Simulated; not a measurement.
# Sm, PBE: a self-consistent calculation at fixed positions

Program: an electronic-structure code (development build), plane waves with its own PAW datasets. The cell is a known structure type with other elements put in, then strained and with its atoms displaced. It was generated, and needn't be a real material.

## Input

Lengths are in Å, energies in eV and positions fractional. Keys for the starting density, mixing and convergence are left out.

```yaml
crystal:
  lattice:
    - [-1.983899, 2.003899, 1.998429]
    - [1.986266, -1.988096, 1.984994]
    - [1.978589, 1.982786, -1.982627]
  atoms:
    - { symbol: Sm, position: [0.969824, 0.960915, 0.061808] }
kpoints:
  mp_grid: { grid: [6, 6, 6], shift: [0.5, 0.0, 0.0] }
magnetization:
  spin_polarized: false
scf:
  occupations: { method: fermi_dirac }
  lower_state_search: "off"
hamiltonian:
  pseudopotentials: { kind: paw }
  xc: pbe
basis:
  ecutwfc: 420
```

## Result

- Free energy: -8240.0403 eV per cell, -8240.0403 eV per atom (its zero depends on the PAW datasets)
- Energy extrapolated to zero smearing: -8239.6913 eV per cell
- Valence electrons: 16
- k-points at the start of the run: 108
- Spin: not polarised

Electrons near each atom are the smooth valence density's integral over a sphere (radii in Å: Sm 1.40). The spheres may overlap, only waves up to 11 Å⁻¹ are summed, and the values aren't ionic charges.

| Atom | Electrons |
|---|---|
| Sm 1 | 13.76 |

Long-wave Fourier components of the smooth valence density, as its integral over the cell times exp(-iG·r), in electrons:

| h k l | d, Å | Re | Im |
|---|---|---|---|
| 1 0 0 | 2.829 | 7.98 | 1.53 |
| 1 -1 0 | 2.815 | 8.07 | -0.45 |
| 0 1 0 | 2.812 | 7.84 | 1.96 |
| 1 0 -1 | 2.808 | 6.76 | 4.41 |
| 0 0 1 | 2.808 | 7.46 | -3.05 |
| 0 1 -1 | 2.807 | 6.49 | 4.77 |
| 1 -1 1 | 1.993 | 4.67 | -2.22 |
| 1 1 -1 | 1.992 | 3.51 | 3.79 |
| 1 -1 -1 | 1.982 | 4.84 | 1.67 |
| 2 -1 0 | 1.631 | 3.27 | 0.44 |
| 2 0 -1 | 1.629 | 2.37 | 2.28 |
| 1 1 0 | 1.629 | 2.98 | 1.39 |
| 1 0 1 | 1.629 | 3.22 | -0.65 |
| 2 -1 -1 | 1.624 | 2.83 | 1.63 |

This state isn't known to be the ground state.
